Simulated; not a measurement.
# Be5Pd2Na3H9, a composed functional: a self-consistent calculation at fixed positions

Program: an electronic-structure code (development build), plane waves with its own PAW datasets. The cell is a stack of two films. It was generated, and needn't be a real material.

## Input

Lengths are in Å, energies in eV and positions fractional. Keys for the starting density, mixing and convergence are left out.

```yaml
crystal:
  lattice:
    - [3.137726, 0.001667, 0.004899]
    - [-0.001667, -3.153256, -0.007089]
    - [0.026764, 0.038726, 17.147914]
  atoms:
    - { symbol: Be, position: [0.000545, 0.102097, 0.105555] }
    - { symbol: Be, position: [0.943321, 0.141936, 0.243209] }
    - { symbol: Pd, position: [0.452999, 0.650189, 0.033303] }
    - { symbol: Pd, position: [0.480037, 0.616197, 0.185033] }
    - { symbol: Na, position: [0.867686, 0.083086, 0.484797] }
    - { symbol: Na, position: [0.844916, 0.115452, 0.727207] }
    - { symbol: Na, position: [0.863986, 0.04233, 0.940171] }
    - { symbol: Be, position: [0.376989, 0.665783, 0.368529] }
    - { symbol: Be, position: [0.436668, 0.645987, 0.596315] }
    - { symbol: Be, position: [0.403919, 0.550122, 0.838925] }
    - { symbol: H, position: [0.374387, 0.625826, 0.495126] }
    - { symbol: H, position: [0.389207, 0.599909, 0.728163] }
    - { symbol: H, position: [0.389844, 0.556535, 0.952456] }
    - { symbol: H, position: [0.356926, 0.005605, 0.379872] }
    - { symbol: H, position: [0.357034, 0.026795, 0.591052] }
    - { symbol: H, position: [0.371941, 0.095583, 0.834093] }
    - { symbol: H, position: [0.878944, 0.5441, 0.379732] }
    - { symbol: H, position: [0.791308, 0.660987, 0.58749] }
    - { symbol: H, position: [0.892939, 0.539325, 0.826602] }
kpoints:
  mp_grid: { grid: [6, 6, 1], shift: [0.5, 0.5, 0.5] }
magnetization:
  spin_polarized: false
scf:
  occupations: { method: fermi_dirac, width: 0.0337 }
  lower_state_search: "off"
hamiltonian:
  pseudopotentials: { kind: paw }
  xc: { exchange: r2scan, correlation: pbe }
basis:
  ecutwfc: 500
```

## Result

- Free energy: -19044.6450 eV per cell, -1002.3497 eV per atom (its zero depends on the PAW datasets)
- Energy extrapolated to zero smearing: -19044.6389 eV per cell
- Valence electrons: 82
- k-points at the start of the run: 18
- Spin: not polarised

Electrons near each atom are the smooth valence density's integral over a sphere (radii in Å: Be 1.31, Pd 1.40, Na 1.40, H 0.66). The spheres may overlap, only waves up to 11 Å⁻¹ are summed, and the values aren't ionic charges.

| Atom | Electrons |
|---|---|
| Be 1 | 1.81 |
| Be 2 | 1.66 |
| Pd 3 | 17.71 |
| Pd 4 | 17.41 |
| Na 5 | 8.42 |
| Na 6 | 8.39 |
| Na 7 | 8.69 |
| Be 8 | 2.21 |
| Be 9 | 2.59 |
| Be 10 | 2.13 |
| H 11 | 0.67 |
| H 12 | 0.66 |
| H 13 | 0.87 |
| H 14 | 0.87 |
| H 15 | 0.79 |
| H 16 | 0.75 |
| H 17 | 0.70 |
| H 18 | 0.85 |
| H 19 | 0.74 |

Long-wave Fourier components of the smooth valence density, as its integral over the cell times exp(-iG·r), in electrons:

| h k l | d, Å | Re | Im |
|---|---|---|---|
| 0 0 1 | 17.148 | 19.9 | -7.87 |
| 0 0 2 | 8.574 | 9.58 | -12.3 |
| 0 0 3 | 5.716 | -4.21 | -5.40 |
| 0 0 4 | 4.287 | 18.6 | 14.7 |
| 0 0 5 | 3.429 | 8.48 | 4.44 |
| 0 1 0 | 3.153 | -0.41 | 10.5 |
| 1 0 0 | 3.138 | -13.0 | 8.52 |
| 0 1 -1 | 3.104 | -23.8 | -1.75 |
| 0 1 1 | 3.099 | 2.21 | 27.5 |
| 1 0 1 | 3.088 | -23.8 | 11.3 |
| 1 0 -1 | 3.085 | -7.28 | -20.8 |
| 0 1 -2 | 2.964 | -4.96 | -7.71 |
| 0 1 2 | 2.955 | 14.9 | 15.7 |
| 1 0 2 | 2.950 | -3.35 | 15.6 |

This state isn't known to be the ground state.
